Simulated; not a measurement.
# KAg2S4Si, r2SCAN: a self-consistent calculation at fixed positions

Program: an electronic-structure code (development build), plane waves with its own PAW datasets. The cell is a known structure type with other elements put in, then strained and with its atoms displaced. It was generated, and needn't be a real material.

## Input

Lengths are in Å, energies in eV and positions fractional. Keys for the starting density, mixing and convergence are left out.

```yaml
crystal:
  lattice:
    - [-3.303057, 3.270932, 3.974739]
    - [3.309635, -3.349811, 4.044478]
    - [3.281237, 3.327991, -4.03911]
  atoms:
    - { symbol: K, position: [0.992289, 0.991491, 0.997736] }
    - { symbol: Ag, position: [0.73427, 0.233085, 0.484727] }
    - { symbol: Ag, position: [0.261294, 0.752239, 0.49325] }
    - { symbol: S, position: [0.844987, 0.448716, 0.993868] }
    - { symbol: S, position: [0.546275, 0.527879, 0.392531] }
    - { symbol: S, position: [0.452527, 0.842164, 0.993526] }
    - { symbol: S, position: [0.152655, 0.134798, 0.5974] }
    - { symbol: Si, position: [0.498592, 0.490408, 0.99241] }
kpoints:
  mp_grid: { grid: [4, 4, 4], shift: [0.0, 0.5, 0.0] }
magnetization:
  spin_polarized: false
scf:
  occupations: { method: fermi_dirac, width: 0.1347 }
  lower_state_search: "off"
hamiltonian:
  pseudopotentials: { kind: paw }
  xc: r2scan
basis:
  ecutwfc: 500
```

## Result

- Free energy: -21017.9708 eV per cell, -2627.2464 eV per atom (its zero depends on the PAW datasets)
- Energy extrapolated to zero smearing: -21017.8909 eV per cell
- Valence electrons: 75
- k-points at the start of the run: 32
- Spin: not polarised

Electrons near each atom are the smooth valence density's integral over a sphere (radii in Å: K 1.40, Ag 1.40, S 1.32, Si 1.40). The spheres may overlap, only waves up to 11 Å⁻¹ are summed, and the values aren't ionic charges.

| Atom | Electrons |
|---|---|
| K 1 | 7.87 |
| Ag 2 | 18.08 |
| Ag 3 | 18.07 |
| S 4 | 5.43 |
| S 5 | 5.40 |
| S 6 | 5.40 |
| S 7 | 5.42 |
| Si 8 | 3.66 |

Long-wave Fourier components of the smooth valence density, as its integral over the cell times exp(-iG·r), in electrons:

| h k l | d, Å | Re | Im |
|---|---|---|---|
| 0 1 -1 | 5.144 | 0.41 | 0.34 |
| 0 1 0 | 5.095 | 3.31 | 0.07 |
| 1 0 -1 | 5.088 | 3.15 | 0.54 |
| 1 0 0 | 5.046 | -1.61 | 0.29 |
| 1 -1 0 | 4.678 | -20.7 | 0.01 |
| 0 0 1 | 4.648 | -20.7 | -1.85 |
| 1 1 -1 | 4.009 | -26.8 | 0.62 |
| 1 -1 1 | 3.299 | 23.9 | 1.35 |
| 1 -1 -1 | 3.295 | 23.8 | -1.97 |
| 0 2 -1 | 3.067 | 30.2 | 10.0 |
| 1 1 -2 | 3.055 | 31.2 | -10.9 |
| 2 0 -1 | 3.022 | 30.9 | 8.35 |
| 1 1 0 | 3.017 | 31.3 | -6.79 |
| 1 -2 1 | 2.792 | 5.89 | 4.35 |

This state isn't known to be the ground state.
